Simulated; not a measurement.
# MnF6Sn, PBE with spin-orbit coupling: a self-consistent calculation at fixed positions

Program: an electronic-structure code (development build), plane waves with its own PAW datasets. The cell is a known structure type with other elements put in, then strained and with its atoms displaced. It was generated, and needn't be a real material.

## Input

Lengths are in Å, energies in eV and positions fractional. Keys for the starting density, mixing and convergence are left out.

```yaml
crystal:
  lattice:
    - [5.081574, -0.007429, 0.038553]
    - [-2.547221, 4.59493, 0.031128]
    - [-2.50893, 1.585452, 4.606962]
  atoms:
    - { symbol: Mn, position: [0.522564, 0.538162, 0.493327], spin: 4.5, spin_axis: [-0.45782, 0.28931, 0.84066] }
    - { symbol: F, position: [0.4145, 0.0198, 0.237622] }
    - { symbol: F, position: [0.053319, 0.187852, 0.262567] }
    - { symbol: F, position: [0.828458, 0.600107, 0.215509] }
    - { symbol: F, position: [0.5519, 0.993418, 0.743159] }
    - { symbol: F, position: [0.967148, 0.749821, 0.736766] }
    - { symbol: F, position: [0.174153, 0.419449, 0.720437] }
    - { symbol: Sn, position: [0.983738, 0.994849, 0.984531] }
kpoints:
  mp_grid: { grid: [4, 4, 4], shift: [0.5, 0.5, 0.0] }
magnetization:
  noncollinear: true
  spin_orbit: true
scf:
  occupations: { method: fermi_dirac }
hamiltonian:
  pseudopotentials: { kind: paw_fr }
  xc: pbe
basis:
  ecutwfc: 420
```

## Result

- Free energy: -14776.0511 eV per cell, -1847.0064 eV per atom (its zero depends on the PAW datasets)
- Energy extrapolated to zero smearing: -14776.0511 eV per cell
- Valence electrons: 71
- k-points at the start of the run: 64
- Spin: spinor wavefunctions
- Total spin moment of the cell: about (-2.3, 1.4, 4.2) μB

Electrons near each atom are the smooth valence density's integral over a sphere (radii in Å: Mn 1.40, F 0.96, Sn 1.40). The spheres may overlap, only waves up to 11 Å⁻¹ are summed, and the values aren't ionic charges. The spin moments are the program's own, under a smooth weight round each atom that overlaps its neighbours', so an atom can show some of a neighbour's spin and they needn't add up to the total.

| Atom | Electrons | Spin moment (x, y, z), μB |
|---|---|---|
| Mn 1 | 13.53 | -1.98, 1.25, 3.64 |
| F 2 | 6.71 | -0.03, 0.02, 0.04 |
| F 3 | 6.70 | -0.02, 0.01, 0.04 |
| F 4 | 6.78 | -0.02, 0.01, 0.04 |
| F 5 | 6.69 | -0.02, 0.01, 0.03 |
| F 6 | 6.67 | -0.08, 0.05, 0.14 |
| F 7 | 6.70 | -0.04, 0.02, 0.07 |
| Sn 8 | 12.93 | 0.00, 0.00, 0.01 |

Long-wave Fourier components of the smooth valence density, as its integral over the cell times exp(-iG·r), in electrons:

| h k l | d, Å | Re | Im |
|---|---|---|---|
| 0 0 1 | 4.608 | -2.48 | 0.53 |
| 0 1 0 | 4.328 | 2.80 | 3.75 |
| 1 0 0 | 4.257 | 4.76 | 0.68 |
| 1 -1 -1 | 4.234 | 5.17 | 0.73 |
| 0 1 1 | 3.864 | 14.2 | -2.61 |
| 1 -1 0 | 3.747 | 16.4 | -1.12 |
| 1 0 -1 | 3.696 | 17.1 | 0.27 |
| 1 0 1 | 2.759 | 18.1 | 1.74 |
| 0 1 -1 | 2.732 | 22.1 | 0.14 |
| 1 -1 -2 | 2.727 | 22.8 | 0.46 |
| 1 -2 -1 | 2.625 | 8.68 | 6.20 |
| 1 1 0 | 2.618 | -3.16 | -2.68 |
| 2 -1 -1 | 2.541 | 4.97 | 0.08 |
| 0 1 2 | 2.392 | -4.52 | 4.80 |

This state isn't known to be the ground state.
